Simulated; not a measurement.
# H2Al2B2, PBE: a self-consistent calculation at fixed positions

Program: an electronic-structure code (development build), plane waves with its own PAW datasets. The cell is a known structure type with other elements put in, then strained and with its atoms displaced. It was generated, and needn't be a real material.

## Input

Lengths are in Å, energies in eV and positions fractional. Keys for the starting density, mixing and convergence are left out.

```yaml
crystal:
  lattice:
    - [2.899564, 0.005215, 0.014719]
    - [1.438456, -6.152219, 0.022089]
    - [-0.014262, 0.006571, -2.769175]
  atoms:
    - { symbol: H, position: [0.906601, 0.180573, 0.753439] }
    - { symbol: H, position: [0.090891, 0.822284, 0.264551] }
    - { symbol: Al, position: [0.311867, 0.393042, 0.245558] }
    - { symbol: Al, position: [0.701024, 0.603286, 0.753681] }
    - { symbol: B, position: [0.4703, 0.066434, 0.261195] }
    - { symbol: B, position: [0.535087, 0.931447, 0.745522] }
kpoints:
  mp_grid: { grid: [6, 3, 6], shift: [0.0, 0.0, 0.0] }
magnetization:
  spin_polarized: false
scf:
  occupations: { method: fermi_dirac }
  lower_state_search: "off"
hamiltonian:
  pseudopotentials: { kind: paw }
  xc: pbe
basis:
  ecutwfc: 420
```

## Result

- Free energy: -1412.0567 eV per cell, -235.3428 eV per atom (its zero depends on the PAW datasets)
- Energy extrapolated to zero smearing: -1412.0339 eV per cell
- Valence electrons: 14
- k-points at the start of the run: 56
- Spin: not polarised

Electrons near each atom are the smooth valence density's integral over a sphere (radii in Å: H 0.66, Al 1.40, B 1.15). The spheres may overlap, only waves up to 11 Å⁻¹ are summed, and the values aren't ionic charges.

| Atom | Electrons |
|---|---|
| H 1 | 0.51 |
| H 2 | 0.51 |
| Al 3 | 2.85 |
| Al 4 | 2.84 |
| B 5 | 3.24 |
| B 6 | 3.24 |

Long-wave Fourier components of the smooth valence density, as its integral over the cell times exp(-iG·r), in electrons:

| h k l | d, Å | Re | Im |
|---|---|---|---|
| 0 1 0 | 6.155 | 2.07 | -0.01 |
| 0 2 0 | 3.077 | 1.45 | 0.04 |
| 1 0 0 | 2.825 | -1.98 | 0.06 |
| 1 1 0 | 2.820 | -1.91 | 0.03 |
| 0 0 1 | 2.769 | -0.15 | 0.01 |
| 0 1 -1 | 2.530 | 0.01 | -0.02 |
| 0 1 1 | 2.521 | -0.26 | -0.05 |
| 1 -1 0 | 2.372 | -1.51 | 0.03 |
| 1 2 0 | 2.364 | -1.48 | 0.00 |
| 0 2 -1 | 2.063 | 0.34 | 0.01 |
| 0 2 1 | 2.054 | -0.42 | -0.05 |
| 0 3 0 | 2.052 | -0.67 | 0.02 |
| 1 1 -1 | 1.987 | -0.32 | -0.04 |
| 1 0 -1 | 1.986 | 0.42 | 0.04 |

This state isn't known to be the ground state.
